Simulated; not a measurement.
# PtSn2, a composed functional: a self-consistent calculation at fixed positions

Program: an electronic-structure code (development build), plane waves with its own PAW datasets. The cell matches entry 1523389 of the Crystallography Open Database, at 1.017 times its volume per atom.

## Input

Lengths are in Å, energies in eV and positions fractional. Keys for the starting density, mixing and convergence are left out.

```yaml
crystal:
  lattice:
    - [0.0, 3.23509752, 3.23509752]
    - [3.23509752, 0.0, 3.23509752]
    - [3.23509752, 3.23509752, 0.0]
  atoms:
    - { symbol: Pt, position: [0.0, 0.0, 0.0] }
    - { symbol: Sn, position: [0.25, 0.25, 0.25] }
    - { symbol: Sn, position: [0.75, 0.75, 0.75] }
kpoints:
  mp_grid: { grid: [5, 5, 5], shift: [0.0, 0.0, 0.0] }
magnetization:
  spin_polarized: false
scf:
  occupations: { method: fermi_dirac, width: 0.1023 }
  lower_state_search: "off"
hamiltonian:
  pseudopotentials: { kind: paw }
  xc: { exchange: b88, correlation: pbe }
basis:
  ecutwfc: 420
```

## Result

- Free energy: -24653.1608 eV per cell, -8217.7203 eV per atom (its zero depends on the PAW datasets)
- Energy extrapolated to zero smearing: -24653.1371 eV per cell
- Valence electrons: 46
- k-points at the start of the run: 10
- Spin: not polarised

Electrons near each atom are the smooth valence density's integral over a sphere (radii in Å: Pt 1.40, Sn 1.40). The spheres may overlap, only waves up to 11 Å⁻¹ are summed, and the values aren't ionic charges.

| Atom | Electrons |
|---|---|
| Pt 1 | 17.10 |
| Sn 2 | 12.28 |
| Sn 3 | 12.28 |

Long-wave Fourier components of the smooth valence density, as its integral over the cell times exp(-iG·r), in electrons:

| h k l | d, Å | Re | Im |
|---|---|---|---|
| 0 1 0 | 3.736 | 12.9 | 0.00 |
| 1 0 0 | 3.736 | 12.9 | 0.00 |
| 0 0 1 | 3.736 | 12.9 | 0.00 |
| 1 1 1 | 3.736 | 12.9 | 0.00 |
| 1 1 0 | 3.235 | -5.71 | 0.00 |
| 0 1 1 | 3.235 | -5.71 | 0.00 |
| 1 0 1 | 3.235 | -5.71 | 0.00 |
| 1 -1 0 | 2.288 | 20.2 | 0.00 |
| 0 1 -1 | 2.288 | 20.2 | 0.00 |
| 1 0 -1 | 2.288 | 20.2 | 0.00 |
| 1 2 1 | 2.288 | 20.2 | 0.00 |
| 2 1 1 | 2.288 | 20.2 | 0.00 |
| 1 1 2 | 2.288 | 20.2 | 0.00 |
| 0 2 1 | 1.951 | 5.98 | 0.00 |

This state isn't known to be the ground state.
